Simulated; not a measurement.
# Se4Th2, r2SCAN: a self-consistent calculation at fixed positions

Program: an electronic-structure code (development build), plane waves with its own PAW datasets. The cell is a known structure type with other elements put in, then strained and with its atoms displaced. It was generated, and needn't be a real material.

## Input

Lengths are in Å, energies in eV and positions fractional. Keys for the starting density, mixing and convergence are left out.

```yaml
crystal:
  lattice:
    - [4.281299, -0.034367, 0.012449]
    - [-0.034367, 4.292784, -0.018299]
    - [0.025435, -0.037389, 8.759704]
  atoms:
    - { symbol: Se, position: [0.974208, 0.023551, 0.005426] }
    - { symbol: Se, position: [0.46768, 0.457124, 0.977402] }
    - { symbol: Se, position: [0.506595, 0.987962, 0.641783] }
    - { symbol: Se, position: [0.01231, 0.449735, 0.367275] }
    - { symbol: Th, position: [0.529376, 0.974054, 0.285175] }
    - { symbol: Th, position: [0.045479, 0.517953, 0.720444] }
kpoints:
  mp_grid: { grid: [4, 4, 2], shift: [0.0, 0.5, 0.5] }
magnetization:
  spin_polarized: false
scf:
  occupations: { method: fermi_dirac }
  lower_state_search: "off"
hamiltonian:
  pseudopotentials: { kind: paw }
  xc: r2scan
basis:
  ecutwfc: 500
```

## Result

- Free energy: -48410.9897 eV per cell, -8068.4983 eV per atom (its zero depends on the PAW datasets)
- Energy extrapolated to zero smearing: -48410.9295 eV per cell
- Valence electrons: 88
- k-points at the start of the run: 16
- Spin: not polarised

Electrons near each atom are the smooth valence density's integral over a sphere (radii in Å: Se 1.40, Th 1.40). The spheres may overlap, only waves up to 11 Å⁻¹ are summed, and the values aren't ionic charges.

| Atom | Electrons |
|---|---|
| Se 1 | 14.99 |
| Se 2 | 15.00 |
| Se 3 | 15.18 |
| Se 4 | 15.16 |
| Th 5 | 8.41 |
| Th 6 | 8.44 |

Long-wave Fourier components of the smooth valence density, as the integral over the cell of the density times exp(-iG·r), in electrons:

| h k l | d, Å | Re | Im |
|---|---|---|---|
| 0 0 1 | 8.759 | 6.41 | 2.28 |
| 0 0 2 | 4.380 | 9.64 | 3.50 |
| 0 1 0 | 4.292 | 0.87 | -6.67 |
| 1 0 0 | 4.281 | -0.05 | -1.66 |
| 0 1 -1 | 3.867 | 3.35 | -8.74 |
| 1 0 1 | 3.855 | 1.86 | -10.5 |
| 0 1 1 | 3.842 | -2.61 | 2.00 |
| 1 0 -1 | 3.837 | -2.02 | 10.4 |
| 0 1 -2 | 3.079 | -5.36 | 16.8 |
| 1 0 2 | 3.070 | 3.03 | 15.1 |
| 1 -1 0 | 3.056 | -7.23 | 10.2 |
| 1 0 -2 | 3.053 | 0.36 | -15.0 |
| 0 1 2 | 3.053 | 4.40 | -27.2 |
| 1 1 0 | 3.007 | -8.13 | 3.76 |

This state isn't known to be the ground state.
